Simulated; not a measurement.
# Cr8Nb4, LDA: a self-consistent calculation at fixed positions

Program: an electronic-structure code (development build), plane waves with its own PAW datasets. The cell is a known structure type with other elements put in, at an estimated volume. It was generated, and needn't be a real material.

## Input

Lengths are in Å, energies in eV and positions fractional. Keys for the starting density, mixing and convergence are left out.

```yaml
crystal:
  lattice:
    - [4.850308, 0.0, 0.0]
    - [-2.425154, 4.200494, 0.0]
    - [0.0, 0.0, 7.939732]
  atoms:
    - { symbol: Cr, position: [0.833, 0.666, 0.25] }
    - { symbol: Cr, position: [0.167, 0.833, 0.75] }
    - { symbol: Cr, position: [0.334, 0.167, 0.25] }
    - { symbol: Cr, position: [0.167, 0.334, 0.75] }
    - { symbol: Cr, position: [0.833, 0.167, 0.25] }
    - { symbol: Cr, position: [0.666, 0.833, 0.75] }
    - { symbol: Nb, position: [0.3333, 0.6667, 0.063] }
    - { symbol: Nb, position: [0.6666, 0.3333, 0.563] }
    - { symbol: Nb, position: [0.3333, 0.6667, 0.437] }
    - { symbol: Nb, position: [0.6667, 0.3334, 0.937] }
    - { symbol: Cr, position: [0.0, 0.0, 0.0] }
    - { symbol: Cr, position: [0.0, 0.0, 0.5] }
kpoints:
  mp_grid: { grid: [4, 4, 3], shift: [0.0, 0.0, 0.0] }
magnetization:
  spin_polarized: false
scf:
  occupations: { method: gaussian, width: 0.1708 }
  lower_state_search: "off"
hamiltonian:
  pseudopotentials: { kind: paw }
  xc: lda
basis:
  ecutwfc: 420
```

## Result

- Free energy: -44354.9395 eV per cell, -3696.2450 eV per atom (its zero depends on the PAW datasets)
- Energy extrapolated to zero smearing: -44354.8394 eV per cell
- Valence electrons: 164
- k-points at the start of the run: 17
- Spin: not polarised

Electrons near each atom are the smooth valence density's integral over a sphere (radii in Å: Cr 1.40, Nb 1.40). The spheres may overlap, only waves up to 11 Å⁻¹ are summed, and the values aren't ionic charges.

| Atom | Electrons |
|---|---|
| Cr 1 | 14.07 |
| Cr 2 | 14.07 |
| Cr 3 | 14.07 |
| Cr 4 | 14.07 |
| Cr 5 | 14.07 |
| Cr 6 | 14.07 |
| Nb 7 | 11.45 |
| Nb 8 | 11.45 |
| Nb 9 | 11.45 |
| Nb 10 | 11.45 |
| Cr 11 | 14.07 |
| Cr 12 | 14.07 |

Long-wave Fourier components of the smooth valence density, as its integral over the cell times exp(-iG·r), in electrons:

| h k l | d, Å | Re | Im |
|---|---|---|---|
| 0 1 0 | 4.200 | 15.4 | 0.00 |
| 1 0 0 | 4.200 | 15.4 | 0.00 |
| 1 -1 0 | 4.200 | 15.4 | -0.01 |
| 0 0 2 | 3.970 | -19.3 | 0.00 |
| 0 1 1 | 3.713 | -7.44 | 0.00 |
| 0 1 -1 | 3.713 | 7.43 | 0.00 |
| 1 0 1 | 3.713 | 7.44 | 0.00 |
| 1 0 -1 | 3.713 | -7.43 | 0.00 |
| 1 -1 1 | 3.713 | -7.44 | 0.00 |
| 1 -1 -1 | 3.713 | 7.44 | 0.00 |
| 0 1 2 | 2.885 | 0.20 | 0.00 |
| 0 1 -2 | 2.885 | 0.20 | 0.00 |
| 1 0 2 | 2.885 | 0.20 | 0.00 |
| 1 0 -2 | 2.885 | 0.20 | 0.00 |

This state isn't known to be the ground state.
